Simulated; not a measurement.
# CsFeCrSb2, LDA with spin-orbit coupling: a self-consistent calculation at fixed positions

Program: an electronic-structure code (development build), plane waves with its own PAW datasets. The cell is a crystal's, with a point defect. It was generated, and needn't be a real material.

## Input

Lengths are in Å, energies in eV and positions fractional. Keys for the starting density, mixing and convergence are left out.

```yaml
crystal:
  lattice:
    - [0.010349, 4.03192, -0.000265]
    - [4.079025, 0.010349, 0.024711]
    - [1.999683, 2.021617, -7.423041]
  atoms:
    - { symbol: Cs, position: [0.945281, 0.898211, 0.034463] }
    - { symbol: Fe, position: [0.738233, 0.288245, 0.48826] }
    - { symbol: Cr, position: [0.290403, 0.695034, 0.51003] }
    - { symbol: Sb, position: [0.337926, 0.366725, 0.266022] }
    - { symbol: Sb, position: [0.720266, 0.719426, 0.705466] }
kpoints:
  mp_grid: { grid: [5, 5, 3], shift: [0.0, 0.0, 0.5] }
magnetization:
  noncollinear: true
  spin_orbit: true
scf:
  occupations: { method: fermi_dirac }
hamiltonian:
  pseudopotentials: { kind: paw_fr }
  xc: lda
basis:
  ecutwfc: 420
```

## Result

- Free energy: -25926.9348 eV per cell, -5185.3870 eV per atom (its zero depends on the PAW datasets)
- Energy extrapolated to zero smearing: -25926.8381 eV per cell
- Valence electrons: 69
- k-points at the start of the run: 38
- Spin: spinor wavefunctions, with every site's spin moment under 0.01 μB

Electrons near each atom are the smooth valence density's integral over a sphere (radii in Å: Cs 1.40, Fe 1.40, Cr 1.40, Sb 1.40). The spheres may overlap, only waves up to 11 Å⁻¹ are summed, and the values aren't ionic charges.

| Atom | Electrons |
|---|---|
| Cs 1 | 6.77 |
| Fe 2 | 15.72 |
| Cr 3 | 13.42 |
| Sb 4 | 13.33 |
| Sb 5 | 13.36 |

Long-wave Fourier components of the smooth valence density, as its integral over the cell times exp(-iG·r), in electrons:

| h k l | d, Å | Re | Im |
|---|---|---|---|
| 0 0 1 | 7.435 | -26.0 | -2.33 |
| 0 1 0 | 3.946 | -12.4 | 2.93 |
| 0 1 1 | 3.921 | -7.45 | 7.34 |
| 1 0 1 | 3.892 | -8.29 | -0.27 |
| 1 0 0 | 3.891 | -7.05 | 5.35 |
| 0 0 2 | 3.717 | 7.88 | -4.67 |
| 0 1 -1 | 3.168 | 26.4 | -1.51 |
| 0 1 2 | 3.131 | 13.6 | -2.90 |
| 1 0 2 | 3.128 | 9.53 | 2.20 |
| 1 0 -1 | 3.127 | 21.9 | -5.48 |
| 1 1 1 | 2.875 | -4.50 | -2.61 |
| 1 -1 0 | 2.860 | 1.54 | 2.38 |
| 1 1 0 | 2.689 | 10.7 | 5.73 |
| 1 -1 1 | 2.677 | 17.2 | -2.66 |

A later search on this cell and these settings reached a lower state, so the state above isn't the ground state.
